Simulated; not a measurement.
# Zn2Al4O8, r2SCAN: a self-consistent calculation at fixed positions

Program: an electronic-structure code (development build), plane waves with its own PAW datasets. The cell is strained, with displaced atoms. It was generated, and needn't be a real material.

## Input

Lengths are in Å, energies in eV and positions fractional. Keys for the starting density, mixing and convergence are left out.

```yaml
crystal:
  lattice:
    - [-0.009695, 4.090652, 4.131642]
    - [4.155759, -0.026296, 4.148242]
    - [4.149721, 4.101216, -0.020259]
  atoms:
    - { symbol: Zn, position: [0.135215, 0.118625, 0.128311] }
    - { symbol: Zn, position: [0.866917, 0.878555, 0.877774] }
    - { symbol: Al, position: [0.487757, 0.507003, 0.504217] }
    - { symbol: Al, position: [0.998946, 0.498579, 0.498404] }
    - { symbol: Al, position: [0.494974, 0.506494, 0.001533] }
    - { symbol: Al, position: [0.495275, 0.001007, 0.499602] }
    - { symbol: O, position: [0.265422, 0.264651, 0.264907] }
    - { symbol: O, position: [0.290246, 0.740842, 0.732226] }
    - { symbol: O, position: [0.259938, 0.265638, 0.704614] }
    - { symbol: O, position: [0.732346, 0.289459, 0.742438] }
    - { symbol: O, position: [0.712471, 0.268078, 0.256732] }
    - { symbol: O, position: [0.741442, 0.734889, 0.729881] }
    - { symbol: O, position: [0.259421, 0.698644, 0.265342] }
    - { symbol: O, position: [0.739621, 0.745247, 0.282463] }
kpoints:
  mp_grid: { grid: [4, 4, 4], shift: [0.5, 0.5, 0.0] }
magnetization:
  spin_polarized: false
scf:
  occupations: { method: methfessel_paxton, width: 0.1041 }
  lower_state_search: "off"
hamiltonian:
  pseudopotentials: { kind: paw }
  xc: r2scan
basis:
  ecutwfc: 500
```

## Result

- Free energy: -13380.7513 eV per cell, -955.7680 eV per atom (its zero depends on the PAW datasets)
- Energy extrapolated to zero smearing: -13380.7513 eV per cell
- Valence electrons: 84
- k-points at the start of the run: 32
- Spin: not polarised

Electrons near each atom are the smooth valence density's integral over a sphere (radii in Å: Zn 1.40, Al 1.40, O 0.95). The spheres may overlap, only waves up to 11 Å⁻¹ are summed, and the values aren't ionic charges.

| Atom | Electrons |
|---|---|
| Zn 1 | 11.58 |
| Zn 2 | 11.73 |
| Al 3 | 3.21 |
| Al 4 | 3.44 |
| Al 5 | 3.36 |
| Al 6 | 3.32 |
| O 7 | 5.86 |
| O 8 | 5.85 |
| O 9 | 5.85 |
| O 10 | 5.83 |
| O 11 | 5.81 |
| O 12 | 5.84 |
| O 13 | 5.87 |
| O 14 | 5.83 |

Long-wave Fourier components of the smooth valence density, as the integral over the cell of the density times exp(-iG·r), in electrons:

| h k l | d, Å | Re | Im |
|---|---|---|---|
| 0 1 0 | 4.798 | 6.13 | 0.12 |
| 0 0 1 | 4.789 | 5.93 | -0.41 |
| 1 0 0 | 4.772 | 5.52 | -0.19 |
| 1 1 1 | 4.757 | -5.24 | 0.32 |
| 0 1 1 | 4.158 | 0.50 | -0.06 |
| 1 1 0 | 4.150 | -0.63 | 0.82 |
| 1 0 1 | 4.109 | -1.14 | 0.84 |
| 1 0 -1 | 2.938 | 17.5 | 1.08 |
| 1 2 1 | 2.936 | -18.0 | 1.27 |
| 0 1 -1 | 2.933 | 17.6 | -0.11 |
| 1 -1 0 | 2.928 | 17.6 | -0.15 |
| 1 1 2 | 2.917 | -17.8 | 0.64 |
| 2 1 1 | 2.907 | -17.5 | -0.57 |
| 0 2 1 | 2.508 | -8.95 | -0.21 |

This state isn't known to be the ground state.
